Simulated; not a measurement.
# Dy2Mg6, r2SCAN +U: a self-consistent calculation at fixed positions

Program: an electronic-structure code (development build), plane waves with its own PAW datasets. The cell matches entry 1540879 of the Crystallography Open Database, at 1.048 times its volume per atom.

## Input

Lengths are in Å, energies in eV and positions fractional. Keys for the starting density, mixing and convergence are left out.

```yaml
crystal:
  lattice:
    - [3.70481907, 3.70481907, 7.40963813]
    - [7.40963813, 3.70481907, 3.70481907]
    - [3.70481907, 7.40963813, 3.70481907]
  atoms:
    - { symbol: Dy, position: [0.0, 0.0, 0.0], spin: 5.0 }
    - { symbol: Dy, position: [0.5, 0.5, 0.5], spin: -5.0 }
    - { symbol: Mg, position: [0.125, 0.125, 0.125] }
    - { symbol: Mg, position: [0.625, 0.625, 0.625] }
    - { symbol: Mg, position: [0.375, 0.375, 0.375] }
    - { symbol: Mg, position: [0.875, 0.875, 0.875] }
    - { symbol: Mg, position: [0.25, 0.25, 0.25] }
    - { symbol: Mg, position: [0.75, 0.75, 0.75] }
kpoints:
  mp_grid: { grid: [4, 4, 4], shift: [0.5, 0.5, 0.5] }
magnetization:
  spin_polarized: true
scf:
  occupations: { method: gaussian, width: 0.0314 }
hamiltonian:
  pseudopotentials: { kind: paw }
  xc: r2scan
  hubbard:
    projectors: all-electron-ortho-atomic
    sites: [{ species: Dy, l: f, u_eff: 7.38 }]
basis:
  ecutwfc: 500
```

## Result

- Free energy: -32794.8755 eV per cell, -4099.3594 eV per atom (its zero depends on the PAW datasets)
- Energy extrapolated to zero smearing: -32794.8748 eV per cell
- Valence electrons: 100
- k-points at the start of the run: 10
- Spin: collinear
- Total spin moment of the cell: about 0.0 μB

Electrons near each atom are the smooth valence density's integral over a sphere (radii in Å: Dy 1.40, Mg 1.40). The spheres may overlap, only waves up to 11 Å⁻¹ are summed, and the values aren't ionic charges. The spin moments are the program's own, from other spheres that don't overlap.

| Atom | Electrons | Spin moment, μB |
|---|---|---|
| Dy 1 | 17.69 | 5.30 |
| Dy 2 | 17.69 | -5.30 |
| Mg 3 | 8.92 | -0.01 |
| Mg 4 | 8.92 | 0.01 |
| Mg 5 | 8.92 | 0.01 |
| Mg 6 | 8.92 | -0.01 |
| Mg 7 | 8.83 | 0.00 |
| Mg 8 | 8.83 | 0.00 |

Long-wave Fourier components of the smooth valence density, as its integral over the cell times exp(-iG·r), in electrons:

| h k l | d, Å | Re | Im |
|---|---|---|---|
| 2 2 2 | 4.278 | 14.2 | 0.00 |
| 0 1 1 | 4.278 | 14.2 | 0.00 |
| 1 1 0 | 4.278 | 14.2 | 0.00 |
| 1 0 1 | 4.278 | 14.2 | 0.00 |
| 1 1 2 | 3.705 | 12.9 | 0.00 |
| 2 1 1 | 3.705 | 12.9 | 0.00 |
| 1 2 1 | 3.705 | 12.9 | 0.00 |
| 3 2 3 | 2.620 | 62.0 | 0.00 |
| 3 3 2 | 2.620 | 62.0 | 0.00 |
| 2 3 3 | 2.620 | 62.0 | 0.00 |
| 1 0 -1 | 2.620 | 62.0 | 0.00 |
| 0 1 -1 | 2.620 | 62.0 | 0.00 |
| 1 -1 0 | 2.620 | 62.0 | 0.00 |
| 3 3 4 | 2.234 | 7.22 | 0.00 |

A later search on this cell and these settings reached a lower state, so the state above isn't the ground state. An open f shell has many self-consistent states, and a run often ends in a higher one.
